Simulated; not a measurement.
# NPH4, r2SCAN: a self-consistent calculation at fixed positions

Program: an electronic-structure code (development build), plane waves with its own PAW datasets. The system is an isolated atom, molecule or cluster in a periodic box.

## Input

Lengths are in Å, energies in eV and positions fractional. Keys for the starting density, mixing and convergence are left out.

```yaml
crystal:
  lattice:
    - [11.046483, 0.0, 0.0]
    - [0.0, 10.57099, 0.0]
    - [0.0, 0.0, 11.344724]
  atoms:
    - { symbol: "N", position: [0.508178672, 0.486960694, 0.608782524] }
    - { symbol: P, position: [0.426415655, 0.449665597, 0.488087636] }
    - { symbol: H, position: [0.545729362, 0.571120356, 0.596907173] }
    - { symbol: H, position: [0.598220162, 0.426800745, 0.57703651] }
    - { symbol: H, position: [0.503437193, 0.419852259, 0.391217476] }
    - { symbol: H, position: [0.401779838, 0.580147741, 0.453957269] }
kpoints:
  mp_grid: { grid: [1, 1, 1], shift: [0.0, 0.0, 0.0] }
magnetization:
  spin_polarized: false
scf:
  occupations: { method: fermi_dirac, width: 0.0298 }
  lower_state_search: "off"
hamiltonian:
  pseudopotentials: { kind: paw }
  xc: r2scan
basis:
  ecutwfc: 500
```

## Result

- Free energy: -1206.9907 eV per cell, -201.1651 eV per atom (its zero depends on the PAW datasets)
- Energy extrapolated to zero smearing: -1206.9907 eV per cell
- Valence electrons: 14
- k-points at the start of the run: 1
- Spin: not polarised

Electrons near each atom are the smooth valence density's integral over a sphere (radii in Å: N 1.02, P 1.39, H 0.66). The spheres may overlap, only waves up to 11 Å⁻¹ are summed, and the values aren't ionic charges.

| Atom | Electrons |
|---|---|
| N 1 | 5.28 |
| P 2 | 5.44 |
| H 3 | 1.02 |
| H 4 | 0.67 |
| H 5 | 0.76 |
| H 6 | 0.73 |

Long-wave Fourier components of the smooth valence density, as its integral over the cell times exp(-iG·r), in electrons:

| h k l | d, Å | Re | Im |
|---|---|---|---|
| 0 0 1 | 11.345 | -11.6 | 2.87 |
| 1 0 0 | 11.046 | -12.4 | -1.72 |
| 0 1 0 | 10.571 | -12.6 | -1.93 |
| 1 0 1 | 7.914 | 9.48 | -1.07 |
| 1 0 -1 | 7.914 | 11.0 | 4.51 |
| 0 1 1 | 7.734 | 10.5 | -1.18 |
| 0 1 -1 | 7.734 | 10.4 | 4.47 |
| 1 1 0 | 7.637 | 11.0 | 3.08 |
| 1 -1 0 | 7.637 | 11.5 | -0.23 |
| 1 1 1 | 6.335 | -8.27 | -0.08 |
| 1 1 -1 | 6.335 | -9.70 | -5.58 |
| 1 -1 1 | 6.335 | -8.87 | 2.68 |
| 1 -1 -1 | 6.335 | -10.2 | -2.77 |
| 0 0 2 | 5.672 | 6.15 | -3.89 |

This state isn't known to be the ground state.
